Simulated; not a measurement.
# Se8Rh3, PBE: a self-consistent calculation at fixed positions

Program: an electronic-structure code (development build), plane waves with its own PAW datasets. The cell is strained, with displaced atoms. It was generated, and needn't be a real material.

## Input

Lengths are in Å, energies in eV and positions fractional. Keys for the starting density, mixing and convergence are left out.

```yaml
crystal:
  lattice:
    - [4.184795, 2.516366, 3.126893]
    - [-4.263003, 2.4218, 3.293814]
    - [-0.121, -5.047324, 3.289574]
  atoms:
    - { symbol: Se, position: [0.862326, 0.136164, 0.609704] }
    - { symbol: Se, position: [0.597749, 0.853021, 0.09276] }
    - { symbol: Se, position: [0.123574, 0.620588, 0.907973] }
    - { symbol: Se, position: [0.101138, 0.864938, 0.359429] }
    - { symbol: Se, position: [0.376801, 0.118198, 0.843681] }
    - { symbol: Se, position: [0.86767, 0.406033, 0.110137] }
    - { symbol: Rh, position: [0.474913, 0.47215, 0.031699] }
    - { symbol: Rh, position: [0.996047, 0.495909, 0.496383] }
    - { symbol: Rh, position: [0.514419, 0.9835, 0.461252] }
    - { symbol: Se, position: [0.376408, 0.381722, 0.36677] }
    - { symbol: Se, position: [0.635451, 0.55147, 0.613689] }
kpoints:
  mp_grid: { grid: [3, 3, 3], shift: [0.0, 0.0, 0.0] }
magnetization:
  spin_polarized: false
scf:
  occupations: { method: fermi_dirac }
  lower_state_search: "off"
hamiltonian:
  pseudopotentials: { kind: paw }
  xc: pbe
basis:
  ecutwfc: 420
```

## Result

- Free energy: -62962.1273 eV per cell, -5723.8298 eV per atom (its zero depends on the PAW datasets)
- Energy extrapolated to zero smearing: -62962.0655 eV per cell
- Valence electrons: 179
- k-points at the start of the run: 14
- Spin: not polarised

Electrons near each atom are the smooth valence density's integral over a sphere (radii in Å: Se 1.40, Rh 1.40). The spheres may overlap, only waves up to 11 Å⁻¹ are summed, and the values aren't ionic charges.

| Atom | Electrons |
|---|---|
| Se 1 | 15.23 |
| Se 2 | 15.16 |
| Se 3 | 15.18 |
| Se 4 | 15.05 |
| Se 5 | 15.06 |
| Se 6 | 15.25 |
| Rh 7 | 16.91 |
| Rh 8 | 16.69 |
| Rh 9 | 16.46 |
| Se 10 | 15.50 |
| Se 11 | 15.33 |

Long-wave Fourier components of the smooth valence density, as its integral over the cell times exp(-iG·r), in electrons:

| h k l | d, Å | Re | Im |
|---|---|---|---|
| 0 0 1 | 6.002 | -12.4 | -7.42 |
| 0 1 0 | 5.899 | -22.8 | -3.00 |
| 1 0 0 | 5.772 | -15.3 | 1.29 |
| 1 0 -1 | 4.349 | -10.7 | -8.34 |
| 0 1 -1 | 4.268 | -21.0 | 3.54 |
| 1 -1 0 | 4.221 | -16.3 | -6.61 |
| 0 1 1 | 4.149 | -5.02 | 9.23 |
| 1 1 0 | 4.037 | -10.1 | 3.05 |
| 1 0 1 | 3.995 | -15.5 | -4.80 |
| 1 -1 -1 | 3.522 | -1.62 | 4.28 |
| 1 1 -1 | 3.479 | -6.13 | 1.68 |
| 1 -1 1 | 3.387 | 3.23 | -1.08 |
| 1 1 1 | 3.234 | -0.68 | 0.17 |
| 0 0 2 | 3.001 | 36.9 | 0.71 |

This state isn't known to be the ground state.
